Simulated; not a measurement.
# Au4Er2Si4, PBE: a self-consistent calculation at fixed positions

Program: an electronic-structure code (development build), plane waves with its own PAW datasets. The cell matches entry 1510395 of the Crystallography Open Database, at 1.007 times its volume per atom.

## Input

Lengths are in Å, energies in eV and positions fractional. Keys for the starting density, mixing and convergence are left out.

```yaml
crystal:
  lattice:
    - [0.0, 0.0, 10.19245008]
    - [-4.25336855, 4.25336855, 0.0]
    - [2.12668428, 2.12668428, -5.09622504]
  atoms:
    - { symbol: Au, position: [0.0, 0.75, 0.5], spin: 0.0 }
    - { symbol: Au, position: [0.5, 0.25, 0.5], spin: 0.0 }
    - { symbol: Au, position: [0.0, 0.25, 0.5], spin: 0.0 }
    - { symbol: Au, position: [0.5, 0.75, 0.5], spin: 0.0 }
    - { symbol: Er, position: [0.0, 0.0, 0.0], spin: 3.0 }
    - { symbol: Er, position: [0.5, 0.5, 0.0], spin: 3.0 }
    - { symbol: Si, position: [0.39, 0.0, 0.0], spin: 0.0 }
    - { symbol: Si, position: [0.89, 0.5, 0.0], spin: 0.0 }
    - { symbol: Si, position: [0.11, 0.5, 0.0], spin: 0.0 }
    - { symbol: Si, position: [0.61, 0.0, 0.0], spin: 0.0 }
kpoints:
  mp_grid: { grid: [4, 3, 6], shift: [0.5, 0.0, 0.0] }
magnetization:
  spin_polarized: true
scf:
  occupations: { method: fermi_dirac, width: 0.1029 }
hamiltonian:
  pseudopotentials: { kind: paw }
  xc: pbe
basis:
  ecutwfc: 420
```

## Result

- Free energy: -79320.5778 eV per cell, -7932.0578 eV per atom (its zero depends on the PAW datasets)
- Energy extrapolated to zero smearing: -79320.4115 eV per cell
- Valence electrons: 136
- k-points at the start of the run: 36 (the crystal's symmetry wasn't imposed)
- Spin: collinear
- Total spin moment of the cell: about 5.0 μB

Electrons near each atom are the smooth valence density's integral over a sphere (radii in Å: Au 1.40, Er 1.40, Si 1.40). The spheres may overlap, only waves up to 11 Å⁻¹ are summed, and the values aren't ionic charges. The spin moments are the program's own, from other spheres that don't overlap.

| Atom | Electrons | Spin moment, μB |
|---|---|---|
| Au 1 | 18.03 | 0.00 |
| Au 2 | 18.03 | 0.00 |
| Au 3 | 18.03 | 0.00 |
| Au 4 | 18.03 | 0.00 |
| Er 5 | 19.88 | 2.50 |
| Er 6 | 19.88 | 2.50 |
| Si 7 | 3.64 | 0.00 |
| Si 8 | 3.64 | 0.00 |
| Si 9 | 3.64 | 0.00 |
| Si 10 | 3.64 | 0.00 |

Long-wave Fourier components of the smooth valence density, as the integral over the cell of the density times exp(-iG·r), in electrons:

| h k l | d, Å | Re | Im |
|---|---|---|---|
| 2 0 -1 | 5.096 | -24.4 | 0.00 |
| 1 1 0 | 3.925 | 27.6 | 0.00 |
| 1 1 -1 | 3.925 | 27.6 | 0.00 |
| 1 -1 0 | 3.925 | 27.6 | 0.00 |
| 1 -1 -1 | 3.925 | 27.6 | 0.00 |
| 0 0 1 | 3.008 | -13.7 | 0.00 |
| 0 2 0 | 3.008 | -13.7 | 0.00 |
| 3 1 -1 | 2.655 | 27.7 | 0.00 |
| 3 -1 -1 | 2.655 | 27.7 | 0.00 |
| 3 1 -2 | 2.655 | 27.7 | 0.00 |
| 3 -1 -2 | 2.655 | 27.7 | 0.00 |
| 2 0 0 | 2.590 | 66.9 | 0.00 |
| 2 0 -2 | 2.590 | 66.9 | 0.00 |
| 2 -2 -1 | 2.590 | 66.9 | 0.00 |

This state isn't known to be the ground state. An open f shell has many self-consistent states, and a run often ends in a higher one.
